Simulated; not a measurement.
# Ge5YbRh, a composed functional: a self-consistent calculation at fixed positions

Program: an electronic-structure code (development build), plane waves with its own PAW datasets. The cell is a known structure type with other elements put in, at an estimated volume. It was generated, and needn't be a real material.

## Input

Lengths are in Å, energies in eV and positions fractional. Keys for the starting density, mixing and convergence are left out.

```yaml
crystal:
  lattice:
    - [4.169452, 0.0, 0.0]
    - [0.0, 4.169452, 0.0]
    - [0.0, 0.0, 6.752494]
  atoms:
    - { symbol: Ge, position: [0.5, 0.5, 0.0] }
    - { symbol: Yb, position: [0.0, 0.0, 0.0] }
    - { symbol: Rh, position: [0.0, 0.0, 0.5] }
    - { symbol: Ge, position: [0.5, 0.0, 0.30078] }
    - { symbol: Ge, position: [0.0, 0.5, 0.30078] }
    - { symbol: Ge, position: [0.5, 0.0, 0.69922] }
    - { symbol: Ge, position: [0.0, 0.5, 0.69922] }
kpoints:
  mp_grid: { grid: [4, 4, 3], shift: [0.0, 0.0, 0.5] }
magnetization:
  spin_polarized: false
scf:
  occupations: { method: fermi_dirac }
  lower_state_search: "off"
hamiltonian:
  pseudopotentials: { kind: paw }
  xc:
    exchange: { pbe: { weight: 1.0, kappa: 0.886, mu: 0.1505 } }
    correlation: { pbe: { weight: 1.0, beta: 0.0764 } }
basis:
  ecutwfc: 420
```

## Result

- Free energy: -41345.8739 eV per cell, -5906.5534 eV per atom (its zero depends on the PAW datasets)
- Energy extrapolated to zero smearing: -41345.8383 eV per cell
- Valence electrons: 111
- k-points at the start of the run: 12
- Spin: not polarised

Electrons near each atom are the smooth valence density's integral over a sphere (radii in Å: Ge 1.40, Yb 1.40, Rh 1.40). The spheres may overlap, only waves up to 11 Å⁻¹ are summed, and the values aren't ionic charges.

| Atom | Electrons |
|---|---|
| Ge 1 | 12.88 |
| Yb 2 | 22.27 |
| Rh 3 | 16.86 |
| Ge 4 | 13.06 |
| Ge 5 | 13.06 |
| Ge 6 | 13.06 |
| Ge 7 | 13.06 |

Long-wave Fourier components of the smooth valence density, as its integral over the cell times exp(-iG·r), in electrons:

| h k l | d, Å | Re | Im |
|---|---|---|---|
| 0 0 1 | 6.753 | 3.29 | 0.00 |
| 0 1 0 | 4.170 | 21.2 | 0.00 |
| 1 0 0 | 4.170 | 21.2 | 0.00 |
| 0 1 1 | 3.548 | -4.66 | 0.00 |
| 0 1 -1 | 3.548 | -4.66 | 0.00 |
| 1 0 1 | 3.548 | -4.66 | 0.00 |
| 1 0 -1 | 3.548 | -4.66 | 0.00 |
| 0 0 2 | 3.376 | 6.56 | 0.00 |
| 1 1 0 | 2.948 | -1.84 | 0.00 |
| 1 -1 0 | 2.948 | -1.84 | 0.00 |
| 1 1 1 | 2.702 | 25.9 | 0.00 |
| 1 1 -1 | 2.702 | 25.9 | 0.00 |
| 1 -1 1 | 2.702 | 25.9 | 0.00 |
| 1 -1 -1 | 2.702 | 25.9 | 0.00 |

This state isn't known to be the ground state.
